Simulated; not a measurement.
# Cl2, PBE: a self-consistent calculation at fixed positions

Program: an electronic-structure code (development build), plane waves with its own PAW datasets. The system is an isolated atom, molecule or cluster in a periodic box.

## Input

Lengths are in Å, energies in eV and positions fractional. Keys for the starting density, mixing and convergence are left out.

```yaml
crystal:
  lattice:
    - [9.044881, 0.0, 0.0]
    - [0.0, 10.339366, 0.0]
    - [0.0, 0.0, 9.285316]
  atoms:
    - { symbol: Cl, position: [0.532619067, 0.602451164, 0.470300121], spin: 1.0 }
    - { symbol: Cl, position: [0.467380933, 0.397548836, 0.529699879], spin: 1.0 }
kpoints:
  mp_grid: { grid: [1, 1, 1], shift: [0.0, 0.0, 0.0] }
magnetization:
  spin_polarized: true
scf:
  occupations: { method: fermi_dirac, width: 0.0597 }
hamiltonian:
  pseudopotentials: { kind: paw }
  xc: pbe
basis:
  ecutwfc: 420
```

## Result

- Free energy: -2158.4479 eV per cell, -1079.2239 eV per atom (its zero depends on the PAW datasets)
- Energy extrapolated to zero smearing: -2158.4479 eV per cell
- Valence electrons: 14
- k-points at the start of the run: 1
- Spin: collinear, with every site's spin moment under 0.01 μB

Electrons near each atom are the smooth valence density's integral over a sphere (radii in Å: Cl 1.28). The spheres may overlap, only waves up to 11 Å⁻¹ are summed, and the values aren't ionic charges.

| Atom | Electrons |
|---|---|
| Cl 1 | 5.96 |
| Cl 2 | 5.96 |

Long-wave Fourier components of the smooth valence density, as its integral over the cell times exp(-iG·r), in electrons:

| h k l | d, Å | Re | Im |
|---|---|---|---|
| 0 1 0 | 10.339 | -10.6 | 0.00 |
| 0 0 1 | 9.285 | -12.7 | 0.00 |
| 1 0 0 | 9.045 | -12.6 | 0.00 |
| 0 1 1 | 6.908 | 10.9 | 0.00 |
| 0 1 -1 | 6.908 | 8.29 | 0.00 |
| 1 1 0 | 6.808 | 8.10 | 0.00 |
| 1 -1 0 | 6.808 | 10.9 | 0.00 |
| 1 0 1 | 6.479 | 11.8 | 0.00 |
| 1 0 -1 | 6.479 | 11.0 | 0.00 |
| 1 1 1 | 5.490 | -8.86 | 0.00 |
| 1 1 -1 | 5.490 | -5.83 | 0.00 |
| 1 -1 1 | 5.490 | -9.09 | 0.00 |
| 1 -1 -1 | 5.490 | -10.8 | 0.00 |
| 0 2 0 | 5.170 | 3.15 | 0.00 |

This state isn't known to be the ground state.
